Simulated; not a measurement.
# Se6As2Hg2, r2SCAN: a self-consistent calculation at fixed positions

Program: an electronic-structure code (development build), plane waves with its own PAW datasets. The cell is a known structure type with other elements put in, then strained and with its atoms displaced. It was generated, and needn't be a real material.

## Input

Lengths are in Å, energies in eV and positions fractional. Keys for the starting density, mixing and convergence are left out.

```yaml
crystal:
  lattice:
    - [6.62518, 0.015351, 0.009974]
    - [-3.218848, 5.812683, 0.002928]
    - [-2.036444, -2.07853, 6.995561]
  atoms:
    - { symbol: Se, position: [0.073359, 0.346495, 0.174681] }
    - { symbol: Se, position: [0.960712, 0.676654, 0.825002] }
    - { symbol: Se, position: [0.281014, 0.236801, 0.74987] }
    - { symbol: Se, position: [0.695908, 0.747882, 0.243424] }
    - { symbol: Se, position: [0.503306, 0.125758, 0.293689] }
    - { symbol: Se, position: [0.487609, 0.836425, 0.724664] }
    - { symbol: As, position: [0.436657, 0.435551, 0.30942] }
    - { symbol: As, position: [0.544365, 0.555682, 0.658547] }
    - { symbol: Hg, position: [0.89306, 0.262273, 0.658393] }
    - { symbol: Hg, position: [0.073168, 0.735252, 0.33133] }
kpoints:
  mp_grid: { grid: [4, 3, 3], shift: [0.5, 0.0, 0.5] }
magnetization:
  spin_polarized: false
scf:
  occupations: { method: fermi_dirac, width: 0.0188 }
  lower_state_search: "off"
hamiltonian:
  pseudopotentials: { kind: paw }
  xc: r2scan
basis:
  ecutwfc: 500
```

## Result

- Free energy: -70253.2016 eV per cell, -7025.3202 eV per atom (its zero depends on the PAW datasets)
- Energy extrapolated to zero smearing: -70253.2016 eV per cell
- Valence electrons: 166
- k-points at the start of the run: 18
- Spin: not polarised

Electrons near each atom are the smooth valence density's integral over a sphere (radii in Å: Se 1.40, As 1.40, Hg 1.40). The spheres may overlap, only waves up to 11 Å⁻¹ are summed, and the values aren't ionic charges.

| Atom | Electrons |
|---|---|
| Se 1 | 15.24 |
| Se 2 | 14.96 |
| Se 3 | 15.02 |
| Se 4 | 15.20 |
| Se 5 | 15.01 |
| Se 6 | 15.19 |
| As 7 | 14.74 |
| As 8 | 14.53 |
| Hg 9 | 18.53 |
| Hg 10 | 18.52 |

Long-wave Fourier components of the smooth valence density, as its integral over the cell times exp(-iG·r), in electrons:

| h k l | d, Å | Re | Im |
|---|---|---|---|
| 0 0 1 | 7.001 | -23.4 | -1.34 |
| 1 -1 0 | 5.683 | 8.84 | 1.29 |
| 0 1 0 | 5.582 | -23.2 | 2.45 |
| 1 0 0 | 5.395 | -4.92 | -2.57 |
| 1 0 -1 | 5.326 | 17.3 | -3.88 |
| 0 1 -1 | 5.129 | -3.50 | 0.56 |
| 1 -1 -1 | 4.646 | 12.2 | 2.92 |
| 1 -1 1 | 4.211 | -9.41 | -1.04 |
| 0 1 1 | 3.865 | 6.03 | 3.49 |
| 1 0 1 | 3.670 | 9.89 | -1.35 |
| 1 0 -2 | 3.605 | 2.55 | 2.21 |
| 0 0 2 | 3.501 | -84.2 | -1.99 |
| 0 1 -2 | 3.435 | 31.7 | -8.87 |
| 1 1 -1 | 3.364 | -52.6 | -5.47 |

This state isn't known to be the ground state.
